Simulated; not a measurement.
# Sr8Sn4S16, a composed functional: a self-consistent calculation at fixed positions

Program: an electronic-structure code (development build), plane waves with its own PAW datasets. The cell is disordered. It was generated, and needn't be a real material.

## Input

Lengths are in Å, energies in eV and positions fractional. Keys for the starting density, mixing and convergence are left out.

```yaml
crystal:
  lattice:
    - [10.097591, 0.653027, 0.606855]
    - [2.260993, 9.327947, 2.257305]
    - [0.670676, 1.154579, 9.086719]
  atoms:
    - { symbol: Sr, position: [0.410307, 0.684601, 0.25065] }
    - { symbol: Sr, position: [0.45267, 0.599493, 0.871217] }
    - { symbol: Sr, position: [0.323668, 0.387406, 0.670673] }
    - { symbol: Sr, position: [0.655555, 0.302671, 0.277033] }
    - { symbol: Sr, position: [0.608297, 0.108682, 0.010714] }
    - { symbol: Sr, position: [0.884304, 0.909831, 0.311062] }
    - { symbol: Sr, position: [0.706864, 0.380134, 0.636375] }
    - { symbol: Sr, position: [0.947816, 0.98936, 0.666677] }
    - { symbol: Sn, position: [0.772644, 0.575208, 0.97939] }
    - { symbol: Sn, position: [0.755233, 0.635843, 0.28715] }
    - { symbol: Sn, position: [0.267208, 0.265112, 0.068389] }
    - { symbol: Sn, position: [0.012748, 0.106615, 0.954958] }
    - { symbol: S, position: [0.179114, 0.966206, 0.294667] }
    - { symbol: S, position: [0.624985, 0.878416, 0.836088] }
    - { symbol: S, position: [0.287551, 0.412796, 0.2738] }
    - { symbol: S, position: [0.292478, 0.983203, 0.703881] }
    - { symbol: S, position: [0.074118, 0.606589, 0.119945] }
    - { symbol: S, position: [0.249826, 0.798384, 0.583208] }
    - { symbol: S, position: [0.974695, 0.506682, 0.751643] }
    - { symbol: S, position: [0.134715, 0.631946, 0.827505] }
    - { symbol: S, position: [0.852667, 0.816782, 0.009229] }
    - { symbol: S, position: [0.41309, 0.159392, 0.476288] }
    - { symbol: S, position: [0.618226, 0.91794, 0.543017] }
    - { symbol: S, position: [0.167164, 0.149413, 0.4409] }
    - { symbol: S, position: [0.360957, 0.995925, 0.959535] }
    - { symbol: S, position: [0.992369, 0.364618, 0.167402] }
    - { symbol: S, position: [0.038739, 0.287806, 0.6362] }
    - { symbol: S, position: [0.109921, 0.593338, 0.400921] }
kpoints:
  mp_grid: { grid: [2, 2, 2], shift: [0.5, 0.5, 0.5] }
magnetization:
  spin_polarized: false
scf:
  occupations: { method: fermi_dirac }
  lower_state_search: "off"
hamiltonian:
  pseudopotentials: { kind: paw }
  xc: { exchange: r2scan, correlation: pbe }
basis:
  ecutwfc: 500
```

## Result

- Free energy: -67086.2835 eV per cell, -2395.9387 eV per atom (its zero depends on the PAW datasets)
- Energy extrapolated to zero smearing: -67085.9670 eV per cell
- Valence electrons: 232
- k-points at the start of the run: 4
- Spin: not polarised

Electrons near each atom are the smooth valence density's integral over a sphere (radii in Å: Sr 1.40, Sn 1.40, S 1.32). The spheres may overlap, only waves up to 11 Å⁻¹ are summed, and the values aren't ionic charges.

| Atom | Electrons |
|---|---|
| Sr 1 | 7.95 |
| Sr 2 | 7.95 |
| Sr 3 | 7.95 |
| Sr 4 | 7.99 |
| Sr 5 | 7.98 |
| Sr 6 | 7.98 |
| Sr 7 | 7.98 |
| Sr 8 | 7.94 |
| Sn 9 | 12.05 |
| Sn 10 | 12.12 |
| Sn 11 | 11.98 |
| Sn 12 | 11.94 |
| S 13 | 5.12 |
| S 14 | 5.13 |
| S 15 | 5.17 |
| S 16 | 5.03 |
| S 17 | 5.04 |
| S 18 | 5.10 |
| S 19 | 5.08 |
| S 20 | 5.13 |
| S 21 | 5.23 |
| S 22 | 5.11 |
| S 23 | 5.05 |
| S 24 | 5.06 |
| S 25 | 5.15 |
| S 26 | 5.11 |
| S 27 | 5.14 |
| S 28 | 5.14 |

Long-wave Fourier components of the smooth valence density, as its integral over the cell times exp(-iG·r), in electrons:

| h k l | d, Å | Re | Im |
|---|---|---|---|
| 1 0 0 | 9.655 | 13.4 | -4.54 |
| 0 1 0 | 8.840 | -7.30 | -4.27 |
| 0 0 1 | 8.556 | 19.9 | -6.07 |
| 1 1 0 | 7.643 | -15.4 | -7.23 |
| 0 1 1 | 7.560 | -0.24 | 9.30 |
| 1 1 1 | 6.902 | -8.74 | 2.81 |
| 1 0 1 | 6.514 | 9.45 | 8.49 |
| 1 0 -1 | 6.298 | -3.42 | 7.62 |
| 1 -1 0 | 5.780 | 23.5 | -7.00 |
| 0 1 -1 | 5.314 | -8.15 | -9.57 |
| 1 -1 -1 | 5.311 | 20.1 | 12.2 |
| 1 1 -1 | 4.965 | -17.5 | -14.0 |
| 2 1 0 | 4.828 | 7.41 | -4.74 |
| 2 0 0 | 4.827 | -18.7 | 2.32 |

This state isn't known to be the ground state.
